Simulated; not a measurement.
# Cs2YAs6Na, r2SCAN: a self-consistent calculation at fixed positions

Program: an electronic-structure code (development build), plane waves with its own PAW datasets. The cell is a known structure type with other elements put in, then strained and with its atoms displaced. It was generated, and needn't be a real material.

## Input

Lengths are in Å, energies in eV and positions fractional. Keys for the starting density, mixing and convergence are left out.

```yaml
crystal:
  lattice:
    - [0.038559, 4.987892, 5.19651]
    - [5.087702, 0.040268, 5.194801]
    - [5.179825, 5.078307, -0.051856]
  atoms:
    - { symbol: Cs, position: [0.251176, 0.248048, 0.249427] }
    - { symbol: Cs, position: [0.75383, 0.757505, 0.746708] }
    - { symbol: "Y", position: [0.994552, 0.012897, 0.98908] }
    - { symbol: As, position: [0.758601, 0.244668, 0.253683] }
    - { symbol: As, position: [0.235763, 0.746617, 0.256976] }
    - { symbol: As, position: [0.243066, 0.765897, 0.7534] }
    - { symbol: As, position: [0.757279, 0.238631, 0.751597] }
    - { symbol: As, position: [0.236762, 0.241944, 0.762279] }
    - { symbol: As, position: [0.756731, 0.763975, 0.248833] }
    - { symbol: Na, position: [0.513106, 0.480731, 0.50894] }
kpoints:
  mp_grid: { grid: [3, 3, 3], shift: [0.0, 0.5, 0.5] }
magnetization:
  spin_polarized: false
scf:
  occupations: { method: fermi_dirac }
  lower_state_search: "off"
hamiltonian:
  pseudopotentials: { kind: paw }
  xc: r2scan
basis:
  ecutwfc: 500
```

## Result

- Free energy: -45903.9843 eV per cell, -4590.3984 eV per atom (its zero depends on the PAW datasets)
- Energy extrapolated to zero smearing: -45903.9002 eV per cell
- Valence electrons: 128
- k-points at the start of the run: 14
- Spin: not polarised

Electrons near each atom are the smooth valence density's integral over a sphere (radii in Å: Cs 1.40, Y 1.40, As 1.40, Na 1.40). The spheres may overlap, only waves up to 11 Å⁻¹ are summed, and the values aren't ionic charges.

| Atom | Electrons |
|---|---|
| Cs 1 | 6.73 |
| Cs 2 | 6.73 |
| Y 3 | 9.73 |
| As 4 | 13.86 |
| As 5 | 13.82 |
| As 6 | 13.87 |
| As 7 | 13.99 |
| As 8 | 13.90 |
| As 9 | 13.84 |
| Na 10 | 8.75 |

Long-wave Fourier components of the smooth valence density, as its integral over the cell times exp(-iG·r), in electrons:

| h k l | d, Å | Re | Im |
|---|---|---|---|
| 0 0 1 | 5.996 | 1.30 | 1.07 |
| 1 1 1 | 5.917 | 3.88 | 0.27 |
| 1 0 0 | 5.854 | 5.62 | 1.05 |
| 0 1 0 | 5.852 | 5.42 | -1.80 |
| 1 1 0 | 5.221 | 30.2 | 1.03 |
| 0 1 1 | 5.113 | 30.0 | 1.03 |
| 1 0 1 | 5.011 | 29.7 | -1.14 |
| 1 0 -1 | 3.672 | -0.29 | -1.18 |
| 1 2 1 | 3.635 | -0.12 | 5.25 |
| 0 1 -1 | 3.633 | -0.51 | -2.20 |
| 1 1 2 | 3.626 | -0.53 | 0.01 |
| 2 1 1 | 3.598 | -0.30 | -3.24 |
| 1 -1 0 | 3.534 | -0.66 | 0.09 |
| 1 1 -1 | 3.155 | -6.10 | -1.56 |

This state isn't known to be the ground state.
